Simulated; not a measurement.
# SnRb2I6, a composed functional: a self-consistent calculation at fixed positions

Program: an electronic-structure code (development build), plane waves with its own PAW datasets. The cell is a crystal's, with a point defect. It was generated, and needn't be a real material.

## Input

Lengths are in Å, energies in eV and positions fractional. Keys for the starting density, mixing and convergence are left out.

```yaml
crystal:
  lattice:
    - [0.050758, 5.888468, 5.938891]
    - [5.835181, 0.067416, 5.922233]
    - [5.828416, 5.865046, 0.07418]
  atoms:
    - { symbol: Sn, position: [0.001772, 0.005183, 0.989199] }
    - { symbol: Rb, position: [0.258028, 0.256954, 0.239957] }
    - { symbol: I, position: [0.75601, 0.744988, 0.748211] }
    - { symbol: Rb, position: [0.759796, 0.240471, 0.24847] }
    - { symbol: I, position: [0.242917, 0.753252, 0.248573] }
    - { symbol: I, position: [0.247304, 0.755988, 0.763487] }
    - { symbol: I, position: [0.753428, 0.250014, 0.7572] }
    - { symbol: I, position: [0.239921, 0.268932, 0.74492] }
    - { symbol: I, position: [0.782656, 0.742679, 0.218471] }
kpoints:
  mp_grid: { grid: [3, 3, 3], shift: [0.0, 0.0, 0.0] }
magnetization:
  spin_polarized: false
scf:
  occupations: { method: fermi_dirac, width: 0.0587 }
  lower_state_search: "off"
hamiltonian:
  pseudopotentials: { kind: paw }
  xc: { exchange: r2scan, correlation: pbe }
basis:
  ecutwfc: 500
```

## Result

- Free energy: -57764.9120 eV per cell, -6418.3236 eV per atom (its zero depends on the PAW datasets)
- Energy extrapolated to zero smearing: -57764.8656 eV per cell
- Valence electrons: 134
- k-points at the start of the run: 14
- Spin: not polarised

Electrons near each atom are the smooth valence density's integral over a sphere (radii in Å: Sn 1.40, Rb 1.40, I 1.40). The spheres may overlap, only waves up to 11 Å⁻¹ are summed, and the values aren't ionic charges.

| Atom | Electrons |
|---|---|
| Sn 1 | 12.15 |
| Rb 2 | 7.44 |
| I 3 | 14.99 |
| Rb 4 | 7.48 |
| I 5 | 15.08 |
| I 6 | 15.11 |
| I 7 | 15.10 |
| I 8 | 15.07 |
| I 9 | 15.09 |

Long-wave Fourier components of the smooth valence density, as the integral over the cell of the density times exp(-iG·r), in electrons:

| h k l | d, Å | Re | Im |
|---|---|---|---|
| 1 1 1 | 6.826 | 14.8 | 0.09 |
| 1 0 0 | 6.747 | 18.1 | -0.38 |
| 0 1 0 | 6.722 | 10.2 | 15.7 |
| 0 0 1 | 6.712 | 17.1 | 17.1 |
| 1 1 0 | 5.893 | 11.6 | 3.08 |
| 1 0 1 | 5.842 | 11.3 | 1.07 |
| 0 1 1 | 5.806 | 26.6 | 2.32 |
| 2 1 1 | 4.181 | -3.75 | -0.42 |
| 1 2 1 | 4.156 | 10.2 | 1.36 |
| 1 1 2 | 4.134 | 9.87 | 7.52 |
| 0 1 -1 | 4.117 | -3.97 | 3.07 |
| 1 0 -1 | 4.116 | 11.0 | 2.42 |
| 1 -1 0 | 4.103 | 9.36 | -2.07 |
| 2 2 1 | 3.573 | 11.3 | 12.7 |

This state isn't known to be the ground state.
